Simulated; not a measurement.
# CW, revPBE: a self-consistent calculation at fixed positions

Program: an electronic-structure code (development build), plane waves with its own PAW datasets. The cell is a known structure type with other elements put in, at an estimated volume. It was generated, and needn't be a real material.

## Input

Lengths are in Å, energies in eV and positions fractional. Keys for the starting density, mixing and convergence are left out.

```yaml
crystal:
  lattice:
    - [2.91227452, 0.0, 0.0]
    - [-1.45613726, 2.52210782, 0.0]
    - [0.0, 0.0, 2.84432781]
  atoms:
    - { symbol: C, position: [0.0, 0.0, 0.0] }
    - { symbol: W, position: [0.6667, 0.3333, 0.5] }
kpoints:
  mp_grid: { grid: [7, 7, 6], shift: [0.0, 0.0, 0.5] }
magnetization:
  spin_polarized: false
scf:
  occupations: { method: cold, width: 0.2894 }
  lower_state_search: "off"
hamiltonian:
  pseudopotentials: { kind: paw }
  xc: revpbe
basis:
  ecutwfc: 420
```

## Result

- Free energy: -10646.0054 eV per cell, -5323.0027 eV per atom (its zero depends on the PAW datasets)
- Energy extrapolated to zero smearing: -10646.0068 eV per cell
- Valence electrons: 18
- k-points at the start of the run: 48
- Spin: not polarised

Electrons near each atom are the smooth valence density's integral over a sphere (radii in Å: C 1.06, W 1.40). The spheres may overlap, only waves up to 11 Å⁻¹ are summed, and the values aren't ionic charges.

| Atom | Electrons |
|---|---|
| C 1 | 4.08 |
| W 2 | 12.96 |

Long-wave Fourier components of the smooth valence density, as its integral over the cell times exp(-iG·r), in electrons:

| h k l | d, Å | Re | Im |
|---|---|---|---|
| 0 0 1 | 2.844 | -4.63 | 0.00 |
| 1 0 0 | 2.522 | -1.03 | 5.02 |
| 0 1 0 | 2.522 | -1.03 | -5.02 |
| 1 -1 0 | 2.522 | -1.03 | -5.02 |
| 0 1 1 | 1.887 | 2.76 | 2.95 |
| 0 1 -1 | 1.887 | 2.76 | 2.95 |
| 1 0 1 | 1.887 | 2.76 | -2.95 |
| 1 0 -1 | 1.887 | 2.76 | -2.95 |
| 1 -1 1 | 1.887 | 2.77 | 2.94 |
| 1 -1 -1 | 1.887 | 2.77 | 2.94 |
| 1 1 0 | 1.456 | 2.07 | 0.00 |
| 1 -2 0 | 1.456 | 2.07 | 0.00 |
| 2 -1 0 | 1.456 | 2.07 | 0.00 |
| 0 0 2 | 1.422 | 1.88 | 0.00 |

This state isn't known to be the ground state.
